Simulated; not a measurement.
# PHf, PBE: a self-consistent calculation at fixed positions

Program: an electronic-structure code (development build), plane waves with its own PAW datasets. The cell is a known structure type with other elements put in, at an estimated volume. It was generated, and needn't be a real material.

## Input

Lengths are in Å, energies in eV and positions fractional. Keys for the starting density, mixing and convergence are left out.

```yaml
crystal:
  lattice:
    - [0.0, 2.731701, 2.731701]
    - [2.731701, 0.0, 2.731701]
    - [2.731701, 2.731701, 0.0]
  atoms:
    - { symbol: P, position: [0.5, 0.5, 0.5] }
    - { symbol: Hf, position: [0.0, 0.0, 0.0] }
kpoints:
  mp_grid: { grid: [6, 6, 6], shift: [0.0, 0.0, 0.0] }
magnetization:
  spin_polarized: false
scf:
  occupations: { method: cold, width: 0.2508 }
  lower_state_search: "off"
hamiltonian:
  pseudopotentials: { kind: paw }
  xc: pbe
basis:
  ecutwfc: 420
```

## Result

- Free energy: -16479.2587 eV per cell, -8239.6293 eV per atom (its zero depends on the PAW datasets)
- Energy extrapolated to zero smearing: -16479.2520 eV per cell
- Valence electrons: 31
- k-points at the start of the run: 16
- Spin: not polarised

Electrons near each atom are the smooth valence density's integral over a sphere (radii in Å: P 1.39, Hf 1.40). The spheres may overlap, only waves up to 11 Å⁻¹ are summed, and the values aren't ionic charges.

| Atom | Electrons |
|---|---|
| P 1 | 4.73 |
| Hf 2 | 23.82 |

Long-wave Fourier components of the smooth valence density, as the integral over the cell of the density times exp(-iG·r), in electrons:

| h k l | d, Å | Re | Im |
|---|---|---|---|
| 0 1 0 | 3.154 | 15.8 | 0.00 |
| 1 0 0 | 3.154 | 15.8 | 0.00 |
| 1 1 1 | 3.154 | 15.8 | 0.00 |
| 0 0 1 | 3.154 | 15.8 | 0.00 |
| 0 1 1 | 2.732 | 17.6 | 0.00 |
| 1 0 1 | 2.732 | 17.6 | 0.00 |
| 1 1 0 | 2.732 | 17.6 | 0.00 |
| 1 2 1 | 1.932 | 11.9 | 0.00 |
| 2 1 1 | 1.932 | 11.9 | 0.00 |
| 0 1 -1 | 1.932 | 11.9 | 0.00 |
| 1 0 -1 | 1.932 | 11.9 | 0.00 |
| 1 1 2 | 1.932 | 11.9 | 0.00 |
| 1 -1 0 | 1.932 | 11.9 | 0.00 |
| 0 1 2 | 1.647 | 9.43 | 0.00 |

This state isn't known to be the ground state.
